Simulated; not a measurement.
# P6Sr2, r2SCAN: a self-consistent calculation at fixed positions

Program: an electronic-structure code (development build), plane waves with its own PAW datasets. The cell matches entry 1531295 of the Crystallography Open Database, at 0.973 times its volume per atom.

## Input

Lengths are in Å, energies in eV and positions fractional. Keys for the starting density, mixing and convergence are left out.

```yaml
crystal:
  lattice:
    - [4.558391, 3.611431, 0.0]
    - [4.558391, -3.611431, 0.0]
    - [2.244092, 0.0, -5.173394]
  atoms:
    - { symbol: P, position: [0.0105, 0.0105, 0.6906] }
    - { symbol: P, position: [0.9895, 0.9895, 0.3094] }
    - { symbol: Sr, position: [0.3382, 0.3382, 0.8523] }
    - { symbol: Sr, position: [0.6618, 0.6618, 0.1477] }
    - { symbol: P, position: [0.3964, 0.8844, 0.6795] }
    - { symbol: P, position: [0.1156, 0.6036, 0.3205] }
    - { symbol: P, position: [0.6036, 0.1156, 0.3205] }
    - { symbol: P, position: [0.8844, 0.3964, 0.6795] }
kpoints:
  mp_grid: { grid: [4, 4, 4], shift: [0.0, 0.0, 0.5] }
magnetization:
  spin_polarized: false
scf:
  occupations: { method: methfessel_paxton, width: 0.124 }
  lower_state_search: "off"
hamiltonian:
  pseudopotentials: { kind: paw }
  xc: r2scan
basis:
  ecutwfc: 500
```

## Result

- Free energy: -11671.4019 eV per cell, -1458.9252 eV per atom (its zero depends on the PAW datasets)
- Energy extrapolated to zero smearing: -11671.4022 eV per cell
- Valence electrons: 50
- k-points at the start of the run: 20
- Spin: not polarised

Electrons near each atom are the smooth valence density's integral over a sphere (radii in Å: P 1.39, Sr 1.40). The spheres may overlap, only waves up to 11 Å⁻¹ are summed, and the values aren't ionic charges.

| Atom | Electrons |
|---|---|
| P 1 | 4.87 |
| P 2 | 4.87 |
| Sr 3 | 8.07 |
| Sr 4 | 8.07 |
| P 5 | 4.77 |
| P 6 | 4.77 |
| P 7 | 4.77 |
| P 8 | 4.77 |

Long-wave Fourier components of the smooth valence density, as its integral over the cell times exp(-iG·r), in electrons:

| h k l | d, Å | Re | Im |
|---|---|---|---|
| 0 1 0 | 5.467 | -1.00 | 0.00 |
| 1 0 0 | 5.467 | -1.00 | 0.00 |
| 0 0 1 | 5.173 | 0.13 | 0.00 |
| 0 1 1 | 4.367 | 2.85 | 0.00 |
| 1 0 1 | 4.367 | 2.85 | 0.00 |
| 1 1 0 | 4.182 | -2.08 | 0.00 |
| 1 1 1 | 4.161 | -2.38 | 0.00 |
| 1 -1 0 | 3.611 | 6.08 | 0.00 |
| 0 1 -1 | 3.348 | -11.8 | 0.00 |
| 1 0 -1 | 3.348 | -11.8 | 0.00 |
| 1 -1 1 | 2.961 | 7.24 | 0.00 |
| 1 -1 -1 | 2.961 | 7.24 | 0.00 |
| 1 2 1 | 2.773 | 4.62 | 0.00 |
| 2 1 1 | 2.773 | 4.62 | 0.00 |

This state isn't known to be the ground state.
